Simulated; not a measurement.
# Pd3Ca3Cl3, a composed functional: a self-consistent calculation at fixed positions

Program: an electronic-structure code (development build), plane waves with its own PAW datasets. The cell is a known structure type with other elements put in, then strained and with its atoms displaced. It was generated, and needn't be a real material.

## Input

Lengths are in Å, energies in eV and positions fractional. Keys for the starting density, mixing and convergence are left out.

```yaml
crystal:
  lattice:
    - [7.614028, -0.03243, -0.054677]
    - [-3.835099, 6.646899, 0.116677]
    - [-0.027063, 0.05106, 3.801204]
  atoms:
    - { symbol: Pd, position: [0.330694, 0.644008, 0.947642] }
    - { symbol: Pd, position: [0.700425, 0.358176, 0.989885] }
    - { symbol: Ca, position: [0.58134, 0.971037, 0.522067] }
    - { symbol: Ca, position: [0.397471, 0.404571, 0.472277] }
    - { symbol: Ca, position: [0.976566, 0.566515, 0.573249] }
    - { symbol: Cl, position: [0.188476, 0.995122, 0.937956] }
    - { symbol: Cl, position: [0.745114, 0.763239, 0.047641] }
    - { symbol: Cl, position: [0.01048, 0.238536, 0.992515] }
    - { symbol: Pd, position: [0.981797, 0.98918, 0.46912] }
kpoints:
  mp_grid: { grid: [2, 2, 3], shift: [0, 0, 0] }
magnetization:
  spin_polarized: false
scf:
  occupations: { method: fermi_dirac }
hamiltonian:
  pseudopotentials: { kind: paw }
  xc: { preset: r2scan0, exx: 0.262 }
basis:
  ecutwfc: 500
```

## Result

The hybrid ran on the mesh above. Its free energy and density were then corrected to a 3×3×5 mesh, by adding the change that an r2SCAN run showed between the two meshes.

- Free energy: -29675.4787 eV per cell, -3297.2754 eV per atom (its zero depends on the PAW datasets)
- Valence electrons: 105
- k-points at the start of the run: 8
- Spin: not polarised

Electrons near each atom are the smooth valence density's integral over a sphere (radii in Å: Pd 1.40, Ca 1.40, Cl 1.28). The spheres may overlap, only waves up to 11 Å⁻¹ are summed, and the values aren't ionic charges.

| Atom | Electrons |
|---|---|
| Pd 1 | 17.36 |
| Pd 2 | 17.37 |
| Ca 3 | 8.35 |
| Ca 4 | 8.36 |
| Ca 5 | 8.51 |
| Cl 6 | 6.34 |
| Cl 7 | 6.30 |
| Cl 8 | 6.29 |
| Pd 9 | 17.52 |

Long-wave Fourier components of the smooth valence density, as its integral over the cell times exp(-iG·r), in electrons:

| h k l | d, Å | Re | Im |
|---|---|---|---|
| 0 1 0 | 6.629 | -3.51 | 1.61 |
| 1 -1 0 | 6.626 | 4.77 | 4.35 |
| 1 0 0 | 6.579 | 5.67 | 3.48 |
| 1 -2 0 | 3.836 | 32.6 | 3.55 |
| 1 1 0 | 3.808 | 26.9 | 1.23 |
| 2 -1 0 | 3.807 | 29.6 | -11.6 |
| 0 0 1 | 3.800 | 7.43 | 6.09 |
| 0 1 1 | 3.336 | -22.5 | -6.08 |
| 1 -1 -1 | 3.333 | -14.5 | 8.69 |
| 0 2 0 | 3.314 | 14.8 | 5.44 |
| 2 -2 0 | 3.313 | 5.20 | 3.25 |
| 1 0 1 | 3.292 | -7.93 | -1.06 |
| 2 0 0 | 3.289 | 2.93 | 5.05 |
| 1 0 -1 | 3.289 | -16.4 | 1.16 |

This state isn't known to be the ground state.
